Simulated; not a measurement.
# Ni2P2, PBE with spin-orbit coupling: a self-consistent calculation at fixed positions

Program: an electronic-structure code (development build), plane waves with its own PAW datasets. The cell is a known structure type with other elements put in, at an estimated volume. It was generated, and needn't be a real material.

## Input

Lengths are in Å, energies in eV and positions fractional. Keys for the starting density, mixing and convergence are left out.

```yaml
crystal:
  lattice:
    - [2.992101, 0.0, 0.0]
    - [0.0, 5.984202, 0.0]
    - [0.0, 0.0, 2.992101]
  atoms:
    - { symbol: Ni, position: [0.0, 0.0, 0.0], spin: 1.76, spin_axis: [0.0, 0.0, 1.0] }
    - { symbol: P, position: [0.5, 0.25, 0.5] }
    - { symbol: Ni, position: [0.0, 0.5, 0.0], spin: 1.76, spin_axis: [0.86603, 0.0, -0.5] }
    - { symbol: P, position: [0.5, 0.75, 0.5] }
kpoints:
  mp_grid: { grid: [6, 3, 6], shift: [0.5, 0.0, 0.5] }
magnetization:
  noncollinear: true
  spin_orbit: true
scf:
  occupations: { method: fermi_dirac }
hamiltonian:
  pseudopotentials: { kind: paw_fr }
  xc: pbe
basis:
  ecutwfc: 420
```

## Result

The moments were held by a constraint that the input above leaves out: spin_locking {"lock_directions": true}.

- Free energy: -13191.3298 eV per cell, -3297.8324 eV per atom (its zero depends on the PAW datasets)
- Energy extrapolated to zero smearing: -13191.2813 eV per cell
- Valence electrons: 46
- k-points at the start of the run: 36
- Spin: spinor wavefunctions, with every site's spin moment under 0.01 μB

Electrons near each atom are the smooth valence density's integral over a sphere (radii in Å: Ni 1.38, P 1.39). The spheres may overlap, only waves up to 11 Å⁻¹ are summed, and the values aren't ionic charges.

| Atom | Electrons |
|---|---|
| Ni 1 | 17.63 |
| P 2 | 4.49 |
| Ni 3 | 17.63 |
| P 4 | 4.49 |

Long-wave Fourier components of the smooth valence density, as its integral over the cell times exp(-iG·r), in electrons:

| h k l | d, Å | Re | Im |
|---|---|---|---|
| 0 0 1 | 2.992 | 23.8 | 0.00 |
| 0 2 0 | 2.992 | 23.8 | 0.00 |
| 1 0 0 | 2.992 | 23.8 | 0.00 |
| 0 2 1 | 2.116 | 22.8 | 0.00 |
| 0 2 -1 | 2.116 | 22.8 | 0.00 |
| 1 0 1 | 2.116 | 22.8 | 0.00 |
| 1 0 -1 | 2.116 | 22.8 | 0.00 |
| 1 2 0 | 2.116 | 22.8 | 0.00 |
| 1 -2 0 | 2.116 | 22.8 | 0.00 |
| 1 2 1 | 1.728 | 18.4 | 0.00 |
| 1 2 -1 | 1.728 | 18.4 | 0.00 |
| 1 -2 1 | 1.728 | 18.4 | 0.00 |
| 1 -2 -1 | 1.728 | 18.4 | 0.00 |
| 0 0 2 | 1.496 | 15.3 | 0.00 |
